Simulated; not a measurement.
# Ge5IrYb, r2SCAN: a self-consistent calculation at fixed positions

Program: an electronic-structure code (development build), plane waves with its own PAW datasets. The cell is a known structure type with other elements put in, at an estimated volume. It was generated, and needn't be a real material.

## Input

Lengths are in Å, energies in eV and positions fractional. Keys for the starting density, mixing and convergence are left out.

```yaml
crystal:
  lattice:
    - [4.259692, 0.0, 0.0]
    - [0.0, 4.259692, 0.0]
    - [0.0, 0.0, 6.825411]
  atoms:
    - { symbol: Ge, position: [0.5, 0.5, 0.0] }
    - { symbol: Ir, position: [0.0, 0.0, 0.5] }
    - { symbol: Ge, position: [0.5, 0.0, 0.29974] }
    - { symbol: Ge, position: [0.0, 0.5, 0.29974] }
    - { symbol: Ge, position: [0.5, 0.0, 0.70026] }
    - { symbol: Ge, position: [0.0, 0.5, 0.70026] }
    - { symbol: Yb, position: [0.0, 0.0, 0.0] }
kpoints:
  mp_grid: { grid: [4, 4, 3], shift: [0.5, 0.5, 0.5] }
magnetization:
  spin_polarized: false
scf:
  occupations: { method: methfessel_paxton, width: 0.1272 }
  lower_state_search: standard
hamiltonian:
  pseudopotentials: { kind: paw }
  xc: r2scan
basis:
  ecutwfc: 500
```

## Result

- Free energy: -47270.4164 eV per cell, -6752.9166 eV per atom (its zero depends on the PAW datasets)
- Energy extrapolated to zero smearing: -47270.4177 eV per cell
- Valence electrons: 111
- k-points at the start of the run: 6
- Spin: not polarised

Electrons near each atom are the smooth valence density's integral over a sphere (radii in Å: Ge 1.40, Ir 1.40, Yb 1.40). The spheres may overlap, only waves up to 11 Å⁻¹ are summed, and the values aren't ionic charges.

| Atom | Electrons |
|---|---|
| Ge 1 | 12.89 |
| Ir 2 | 16.42 |
| Ge 3 | 13.08 |
| Ge 4 | 13.08 |
| Ge 5 | 13.08 |
| Ge 6 | 13.08 |
| Yb 7 | 22.17 |

Long-wave Fourier components of the smooth valence density, as its integral over the cell times exp(-iG·r), in electrons:

| h k l | d, Å | Re | Im |
|---|---|---|---|
| 0 0 1 | 6.825 | 3.83 | 0.00 |
| 0 1 0 | 4.260 | 20.9 | 0.00 |
| 1 0 0 | 4.260 | 20.9 | 0.00 |
| 0 1 1 | 3.614 | -4.25 | 0.00 |
| 0 1 -1 | 3.614 | -4.25 | 0.00 |
| 1 0 1 | 3.614 | -4.25 | 0.00 |
| 1 0 -1 | 3.614 | -4.25 | 0.00 |
| 0 0 2 | 3.413 | 5.64 | 0.00 |
| 1 1 0 | 3.012 | -2.59 | 0.00 |
| 1 -1 0 | 3.012 | -2.59 | 0.00 |
| 1 1 1 | 2.756 | 26.8 | 0.00 |
| 1 1 -1 | 2.756 | 26.8 | 0.00 |
| 1 -1 1 | 2.756 | 26.8 | 0.00 |
| 1 -1 -1 | 2.756 | 26.8 | 0.00 |

This state isn't known to be the ground state.
